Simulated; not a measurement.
# SnSYb3, LDA with spin-orbit coupling: a self-consistent calculation at fixed positions

Program: an electronic-structure code (development build), plane waves with its own PAW datasets. The cell is a known structure type with other elements put in, at an estimated volume. It was generated, and needn't be a real material.

## Input

Lengths are in Å, energies in eV and positions fractional. Keys for the starting density, mixing and convergence are left out.

```yaml
crystal:
  lattice:
    - [5.057917, 0.0, 0.0]
    - [0.0, 5.057917, 0.0]
    - [0.0, 0.0, 5.057917]
  atoms:
    - { symbol: Sn, position: [0.0, 0.0, 0.0] }
    - { symbol: S, position: [0.5, 0.5, 0.5] }
    - { symbol: Yb, position: [0.0, 0.5, 0.5], spin: 1, spin_axis: [0.0, 0.0, 1.0] }
    - { symbol: Yb, position: [0.5, 0.0, 0.5], spin: 1, spin_axis: [0.0, 0.0, 1.0] }
    - { symbol: Yb, position: [0.5, 0.5, 0.0], spin: 1, spin_axis: [0.0, 0.0, 1.0] }
kpoints:
  mp_grid: { grid: [4, 4, 4], shift: [0.5, 0.5, 0.5] }
magnetization:
  noncollinear: true
  spin_orbit: true
scf:
  occupations: { method: fermi_dirac }
hamiltonian:
  pseudopotentials: { kind: paw_fr }
  xc: lda
basis:
  ecutwfc: 420
```

## Result

- Free energy: -47484.5752 eV per cell, -9496.9150 eV per atom (its zero depends on the PAW datasets)
- Energy extrapolated to zero smearing: -47484.4383 eV per cell
- Valence electrons: 92
- k-points at the start of the run: 6
- Spin: spinor wavefunctions, with every site's spin moment under 0.01 μB

Electrons near each atom are the smooth valence density's integral over a sphere (radii in Å: Sn 1.40, S 1.32, Yb 1.40). The spheres may overlap, only waves up to 11 Å⁻¹ are summed, and the values aren't ionic charges.

| Atom | Electrons |
|---|---|
| Sn 1 | 12.21 |
| S 2 | 5.81 |
| Yb 3 | 22.17 |
| Yb 4 | 22.17 |
| Yb 5 | 22.17 |

Long-wave Fourier components of the smooth valence density, as its integral over the cell times exp(-iG·r), in electrons:

| h k l | d, Å | Re | Im |
|---|---|---|---|
| 0 0 1 | 5.058 | -13.7 | 0.00 |
| 0 1 0 | 5.058 | -13.7 | 0.00 |
| 1 0 0 | 5.058 | -13.7 | 0.00 |
| 0 1 1 | 3.576 | -5.18 | 0.00 |
| 0 1 -1 | 3.576 | -5.18 | 0.00 |
| 1 0 1 | 3.576 | -5.18 | 0.00 |
| 1 0 -1 | 3.576 | -5.18 | 0.00 |
| 1 1 0 | 3.576 | -5.18 | 0.00 |
| 1 -1 0 | 3.576 | -5.18 | 0.00 |
| 1 1 1 | 2.920 | 53.9 | 0.00 |
| 1 1 -1 | 2.920 | 53.9 | 0.00 |
| 1 -1 1 | 2.920 | 53.9 | 0.00 |
| 1 -1 -1 | 2.920 | 53.9 | 0.00 |
| 0 0 2 | 2.529 | 52.8 | 0.00 |

This state isn't known to be the ground state.
